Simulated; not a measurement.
# NbN2, PBE: a self-consistent calculation at fixed positions

Program: an electronic-structure code (development build), plane waves with its own PAW datasets. The cell is a known structure type with other elements put in, then strained and with its atoms displaced. It was generated, and needn't be a real material.

## Input

Lengths are in Å, energies in eV and positions fractional. Keys for the starting density, mixing and convergence are left out.

```yaml
crystal:
  lattice:
    - [0.019227, 2.634138, 2.624762]
    - [2.621421, 0.02513, 2.618859]
    - [2.598125, 2.604938, 0.048427]
  atoms:
    - { symbol: Nb, position: [0.993114, 0.004768, 0.002072] }
    - { symbol: "N", position: [0.233852, 0.227533, 0.282162] }
    - { symbol: "N", position: [0.718405, 0.749482, 0.758259] }
kpoints:
  mp_grid: { grid: [6, 6, 6], shift: [0.5, 0.0, 0.0] }
magnetization:
  spin_polarized: false
scf:
  occupations: { method: fermi_dirac }
  lower_state_search: "off"
hamiltonian:
  pseudopotentials: { kind: paw }
  xc: pbe
basis:
  ecutwfc: 420
```

## Result

- Free energy: -5320.2509 eV per cell, -1773.4170 eV per atom (its zero depends on the PAW datasets)
- Energy extrapolated to zero smearing: -5320.2187 eV per cell
- Valence electrons: 23
- k-points at the start of the run: 108
- Spin: not polarised

Electrons near each atom are the smooth valence density's integral over a sphere (radii in Å: Nb 1.40, N 1.02). The spheres may overlap, only waves up to 11 Å⁻¹ are summed, and the values aren't ionic charges.

| Atom | Electrons |
|---|---|
| Nb 1 | 11.29 |
| N 2 | 4.78 |
| N 3 | 4.78 |

Long-wave Fourier components of the smooth valence density, as its integral over the cell times exp(-iG·r), in electrons:

| h k l | d, Å | Re | Im |
|---|---|---|---|
| 1 1 1 | 3.040 | 7.12 | 0.03 |
| 1 0 0 | 3.010 | 6.33 | 0.23 |
| 0 1 0 | 3.001 | 7.11 | -0.17 |
| 0 0 1 | 2.965 | 6.06 | -0.01 |
| 1 0 1 | 2.607 | -0.34 | 0.03 |
| 0 1 1 | 2.600 | -0.38 | 0.09 |
| 1 1 0 | 2.597 | -0.22 | -1.28 |
| 2 1 1 | 1.859 | 6.64 | 1.00 |
| 1 2 1 | 1.853 | 6.69 | 0.50 |
| 1 -1 0 | 1.842 | 6.60 | 0.50 |
| 1 1 2 | 1.839 | 6.57 | -0.15 |
| 1 0 -1 | 1.823 | 6.29 | 1.10 |
| 0 1 -1 | 1.821 | 6.34 | 0.61 |
| 2 2 1 | 1.583 | 2.03 | 0.00 |

This state isn't known to be the ground state.
